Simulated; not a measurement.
# Pd4Sb4Se4, r2SCAN: a self-consistent calculation at fixed positions

Program: an electronic-structure code (development build), plane waves with its own PAW datasets. The cell is strained, with displaced atoms. It was generated, and needn't be a real material.

## Input

Lengths are in Å, energies in eV and positions fractional. Keys for the starting density, mixing and convergence are left out.

```yaml
crystal:
  lattice:
    - [6.170518, 0.031806, -0.003847]
    - [0.031806, 6.494363, 0.050497]
    - [-0.003847, 0.050497, 6.317777]
  atoms:
    - { symbol: Pd, position: [0.214025, 0.732888, 0.24116] }
    - { symbol: Pd, position: [0.23826, 0.24017, 0.736045] }
    - { symbol: Pd, position: [0.762335, 0.764655, 0.740225] }
    - { symbol: Pd, position: [0.736012, 0.208045, 0.281919] }
    - { symbol: Sb, position: [0.134698, 0.107381, 0.153074] }
    - { symbol: Sb, position: [0.395201, 0.89121, 0.613192] }
    - { symbol: Sb, position: [0.634585, 0.39781, 0.841397] }
    - { symbol: Sb, position: [0.876076, 0.652023, 0.396693] }
    - { symbol: Se, position: [0.605519, 0.88497, 0.113896] }
    - { symbol: Se, position: [0.851233, 0.108501, 0.583663] }
    - { symbol: Se, position: [0.144572, 0.651358, 0.878329] }
    - { symbol: Se, position: [0.370598, 0.340395, 0.383662] }
kpoints:
  mp_grid: { grid: [3, 3, 3], shift: [0.5, 0.5, 0.5] }
magnetization:
  spin_polarized: false
scf:
  occupations: { method: fermi_dirac, width: 0.0351 }
  lower_state_search: "off"
hamiltonian:
  pseudopotentials: { kind: paw }
  xc: r2scan
basis:
  ecutwfc: 500
```

## Result

- Free energy: -75853.8050 eV per cell, -6321.1504 eV per atom (its zero depends on the PAW datasets)
- Energy extrapolated to zero smearing: -75853.7906 eV per cell
- Valence electrons: 196
- k-points at the start of the run: 14
- Spin: not polarised

Electrons near each atom are the smooth valence density's integral over a sphere (radii in Å: Pd 1.40, Sb 1.40, Se 1.40). The spheres may overlap, only waves up to 11 Å⁻¹ are summed, and the values aren't ionic charges.

| Atom | Electrons |
|---|---|
| Pd 1 | 17.61 |
| Pd 2 | 17.36 |
| Pd 3 | 17.70 |
| Pd 4 | 17.71 |
| Sb 5 | 13.12 |
| Sb 6 | 13.11 |
| Sb 7 | 12.99 |
| Sb 8 | 13.24 |
| Se 9 | 15.05 |
| Se 10 | 15.47 |
| Se 11 | 15.10 |
| Se 12 | 15.18 |

Long-wave Fourier components of the smooth valence density, as the integral over the cell of the density times exp(-iG·r), in electrons:

| h k l | d, Å | Re | Im |
|---|---|---|---|
| 0 1 0 | 6.494 | 13.2 | 3.38 |
| 0 0 1 | 6.317 | -12.3 | -0.73 |
| 1 0 0 | 6.170 | -0.23 | 0.10 |
| 0 1 1 | 4.564 | -7.43 | 6.05 |
| 1 1 0 | 4.496 | -3.30 | 15.5 |
| 0 1 -1 | 4.493 | -0.54 | 20.2 |
| 1 -1 0 | 4.451 | -0.31 | -0.02 |
| 1 0 -1 | 4.417 | 2.68 | -7.29 |
| 1 0 1 | 4.411 | -5.00 | -8.76 |
| 1 1 1 | 3.680 | 8.15 | -25.4 |
| 1 -1 -1 | 3.659 | -8.15 | -21.7 |
| 1 1 -1 | 3.646 | -6.13 | 15.3 |
| 1 -1 1 | 3.618 | -4.53 | 22.7 |
| 0 2 0 | 3.247 | -48.4 | -8.27 |

This state isn't known to be the ground state.
